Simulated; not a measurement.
# Se2Pd2, PBE: a self-consistent calculation at fixed positions

Program: an electronic-structure code (development build), plane waves with its own PAW datasets. The cell is a known structure type with other elements put in, at an estimated volume. It was generated, and needn't be a real material.

## Input

Lengths are in Å, energies in eV and positions fractional. Keys for the starting density, mixing and convergence are left out.

```yaml
crystal:
  lattice:
    - [1.969987, 3.412113, 0.0]
    - [-1.969987, 3.412113, 0.0]
    - [0.0, 0.0, 5.154481]
  atoms:
    - { symbol: Se, position: [0.3333, 0.3334, 0.25] }
    - { symbol: Se, position: [0.6666, 0.6667, 0.75] }
    - { symbol: Pd, position: [0.0, 0.0, 0.0] }
    - { symbol: Pd, position: [0.0, 0.0, 0.5] }
kpoints:
  mp_grid: { grid: [5, 5, 4], shift: [0.0, 0.0, 0.5] }
magnetization:
  spin_polarized: false
scf:
  occupations: { method: fermi_dirac }
  lower_state_search: "off"
hamiltonian:
  pseudopotentials: { kind: paw }
  xc: pbe
basis:
  ecutwfc: 420
```

## Result

- Free energy: -24884.5112 eV per cell, -6221.1278 eV per atom (its zero depends on the PAW datasets)
- Energy extrapolated to zero smearing: -24884.4623 eV per cell
- Valence electrons: 68
- k-points at the start of the run: 18
- Spin: not polarised

Electrons near each atom are the smooth valence density's integral over a sphere (radii in Å: Se 1.40, Pd 1.40). The spheres may overlap, only waves up to 11 Å⁻¹ are summed, and the values aren't ionic charges.

| Atom | Electrons |
|---|---|
| Se 1 | 15.04 |
| Se 2 | 15.04 |
| Pd 3 | 17.52 |
| Pd 4 | 17.52 |

Long-wave Fourier components of the smooth valence density, as the integral over the cell of the density times exp(-iG·r), in electrons:

| h k l | d, Å | Re | Im |
|---|---|---|---|
| 0 1 0 | 3.412 | 13.8 | 0.00 |
| 1 0 0 | 3.412 | 13.8 | 0.00 |
| 1 1 0 | 3.412 | 13.8 | 0.00 |
| 0 1 1 | 2.845 | -18.1 | 0.01 |
| 0 1 -1 | 2.845 | 18.1 | -0.01 |
| 1 0 1 | 2.845 | -18.1 | -0.01 |
| 1 0 -1 | 2.845 | 18.1 | 0.01 |
| 1 1 1 | 2.845 | 18.1 | 0.00 |
| 1 1 -1 | 2.845 | -18.1 | 0.00 |
| 0 0 2 | 2.577 | 0.92 | 0.00 |
| 0 1 2 | 2.057 | 23.4 | 0.00 |
| 0 1 -2 | 2.057 | 23.4 | 0.00 |
| 1 0 2 | 2.057 | 23.4 | 0.00 |
| 1 0 -2 | 2.057 | 23.4 | 0.00 |

This state isn't known to be the ground state.
